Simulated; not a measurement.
# Pb2Fe6, PBE: a self-consistent calculation at fixed positions

Program: an electronic-structure code (development build), plane waves with its own PAW datasets. The cell is a known structure type with other elements put in, at an estimated volume. It was generated, and needn't be a real material.

## Input

Lengths are in Å, energies in eV and positions fractional. Keys for the starting density, mixing and convergence are left out.

```yaml
crystal:
  lattice:
    - [4.901421, 0.0, 0.0]
    - [0.0, 4.901421, 0.0]
    - [0.0, 0.0, 4.901421]
  atoms:
    - { symbol: Pb, position: [0.0, 0.0, 0.0] }
    - { symbol: Pb, position: [0.5, 0.5, 0.5] }
    - { symbol: Fe, position: [0.25, 0.0, 0.5], spin: 4, spin_axis: [1.0, 0.0, 0.0] }
    - { symbol: Fe, position: [0.5, 0.75, 0.0], spin: 4, spin_axis: [-0.5, 0.86602, 0.0] }
    - { symbol: Fe, position: [0.75, 0.0, 0.5], spin: 4, spin_axis: [-0.49999, -0.86603, 0.0] }
    - { symbol: Fe, position: [0.5, 0.25, 0.0], spin: 4, spin_axis: [1.0, 1.0e-05, 0.0] }
    - { symbol: Fe, position: [0.0, 0.5, 0.75], spin: 4, spin_axis: [-0.50002, 0.86602, 0.0] }
    - { symbol: Fe, position: [0.0, 0.5, 0.25], spin: 4, spin_axis: [-0.49998, -0.86604, 0.0] }
kpoints:
  mp_grid: { grid: [4, 4, 4], shift: [0.5, 0.5, 0.5] }
magnetization:
  noncollinear: true
  spin_orbit: false
scf:
  occupations: { method: fermi_dirac }
hamiltonian:
  pseudopotentials: { kind: paw }
  xc: pbe
basis:
  ecutwfc: 420
```

## Result

- Free energy: -50692.4419 eV per cell, -6336.5552 eV per atom (its zero depends on the PAW datasets)
- Energy extrapolated to zero smearing: -50692.3643 eV per cell
- Valence electrons: 124
- k-points at the start of the run: 32
- Spin: spinor wavefunctions
- Total spin moment of the cell: about (7.6, 13.0, 0.0) μB

Electrons near each atom are the smooth valence density's integral over a sphere (radii in Å: Pb 1.40, Fe 1.40). The spheres may overlap, only waves up to 11 Å⁻¹ are summed, and the values aren't ionic charges. The spin moments are the program's own, under a smooth weight round each atom that overlaps its neighbours', so an atom can show some of a neighbour's spin and they needn't add up to the total.

| Atom | Electrons | Spin moment (x, y, z), μB |
|---|---|---|
| Pb 1 | 12.43 | -0.01, -0.02, 0.00 |
| Pb 2 | 12.43 | -0.01, -0.02, 0.00 |
| Fe 3 | 15.60 | 1.25, 2.12, 0.00 |
| Fe 4 | 15.60 | 1.24, 2.12, 0.00 |
| Fe 5 | 15.60 | 1.24, 2.12, 0.00 |
| Fe 6 | 15.60 | 1.24, 2.12, 0.00 |
| Fe 7 | 15.60 | 1.24, 2.13, 0.00 |
| Fe 8 | 15.60 | 1.24, 2.12, 0.00 |

Long-wave Fourier components of the smooth valence density, as its integral over the cell times exp(-iG·r), in electrons:

| h k l | d, Å | Re | Im |
|---|---|---|---|
| 0 1 1 | 3.466 | -7.51 | 0.00 |
| 0 1 -1 | 3.466 | -7.51 | 0.00 |
| 1 0 1 | 3.466 | -7.51 | 0.00 |
| 1 0 -1 | 3.466 | -7.51 | 0.00 |
| 1 1 0 | 3.466 | -7.51 | 0.00 |
| 1 -1 0 | 3.466 | -7.51 | 0.00 |
| 0 0 2 | 2.451 | 31.8 | 0.00 |
| 0 2 0 | 2.451 | 31.8 | 0.00 |
| 2 0 0 | 2.451 | 31.8 | 0.00 |
| 0 1 2 | 2.192 | 36.4 | 0.00 |
| 0 1 -2 | 2.192 | 36.4 | 0.00 |
| 0 2 1 | 2.192 | -36.4 | 0.00 |
| 0 2 -1 | 2.192 | -36.4 | 0.00 |
| 1 0 2 | 2.192 | -36.4 | 0.00 |

This state isn't known to be the ground state.
